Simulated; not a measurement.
# Cs2InAgCl6, a composed functional: a self-consistent calculation at fixed positions

Program: an electronic-structure code (development build), plane waves with its own PAW datasets. The cell is strained, with displaced atoms. It was generated, and needn't be a real material.

## Input

Lengths are in Å, energies in eV and positions fractional. Keys for the starting density, mixing and convergence are left out.

```yaml
crystal:
  lattice:
    - [-0.139033, 5.102077, 5.319183]
    - [5.094571, -0.108182, 5.288332]
    - [5.042443, 5.019098, -0.056054]
  atoms:
    - { symbol: Cs, position: [0.258404, 0.231737, 0.264164] }
    - { symbol: Cs, position: [0.741964, 0.751666, 0.758102] }
    - { symbol: In, position: [0.003263, 0.000438, 0.999206] }
    - { symbol: Ag, position: [0.511504, 0.486906, 0.503529] }
    - { symbol: Cl, position: [0.766676, 0.245527, 0.242325] }
    - { symbol: Cl, position: [0.234517, 0.75183, 0.241191] }
    - { symbol: Cl, position: [0.238485, 0.763301, 0.764525] }
    - { symbol: Cl, position: [0.770723, 0.24223, 0.7405] }
    - { symbol: Cl, position: [0.242437, 0.237937, 0.755358] }
    - { symbol: Cl, position: [0.747925, 0.77928, 0.236634] }
kpoints:
  mp_grid: { grid: [2, 2, 2], shift: [0, 0, 0] }
magnetization:
  spin_polarized: false
scf:
  occupations: { method: fermi_dirac }
hamiltonian:
  pseudopotentials: { kind: paw }
  xc:
    exchange: pbe
    correlation: pbe
    exx: [{ coeff: 0.357, omega: 0.639 }, { coeff: 0.052 }]
basis:
  ecutwfc: 420
```

## Result

The hybrid ran on the mesh above. Its free energy and density were then corrected to a 3×3×3 mesh, by adding the change that a PBE run showed between the two meshes.

- Free energy: -31048.7187 eV per cell, -3104.8719 eV per atom (its zero depends on the PAW datasets)
- Valence electrons: 92
- k-points at the start of the run: 8
- Spin: not polarised

Electrons near each atom are the smooth valence density's integral over a sphere (radii in Å: Cs 1.40, In 1.40, Ag 1.40, Cl 1.28). The spheres may overlap, only waves up to 11 Å⁻¹ are summed, and the values aren't ionic charges.

| Atom | Electrons |
|---|---|
| Cs 1 | 6.69 |
| Cs 2 | 6.68 |
| In 3 | 11.43 |
| Ag 4 | 17.91 |
| Cl 5 | 6.27 |
| Cl 6 | 6.28 |
| Cl 7 | 6.28 |
| Cl 8 | 6.28 |
| Cl 9 | 6.26 |
| Cl 10 | 6.25 |

Long-wave Fourier components of the smooth valence density, as its integral over the cell times exp(-iG·r), in electrons:

| h k l | d, Å | Re | Im |
|---|---|---|---|
| 1 0 0 | 6.094 | -4.03 | 0.97 |
| 0 1 0 | 6.048 | -2.56 | -1.47 |
| 0 0 1 | 5.960 | -4.76 | 0.44 |
| 1 1 1 | 5.876 | -3.46 | 0.05 |
| 1 1 0 | 5.331 | 26.1 | -0.91 |
| 0 1 1 | 5.135 | 25.9 | 2.30 |
| 1 0 1 | 5.112 | 25.9 | -1.12 |
| 1 0 -1 | 3.730 | 22.5 | -1.12 |
| 0 1 -1 | 3.700 | 22.4 | 3.47 |
| 1 -1 0 | 3.692 | 22.3 | -1.87 |
| 2 1 1 | 3.680 | 22.4 | -3.12 |
| 1 2 1 | 3.668 | 22.5 | 3.10 |
| 1 1 2 | 3.557 | 21.9 | -1.34 |
| 2 1 0 | 3.213 | -3.92 | 0.40 |

This state isn't known to be the ground state.
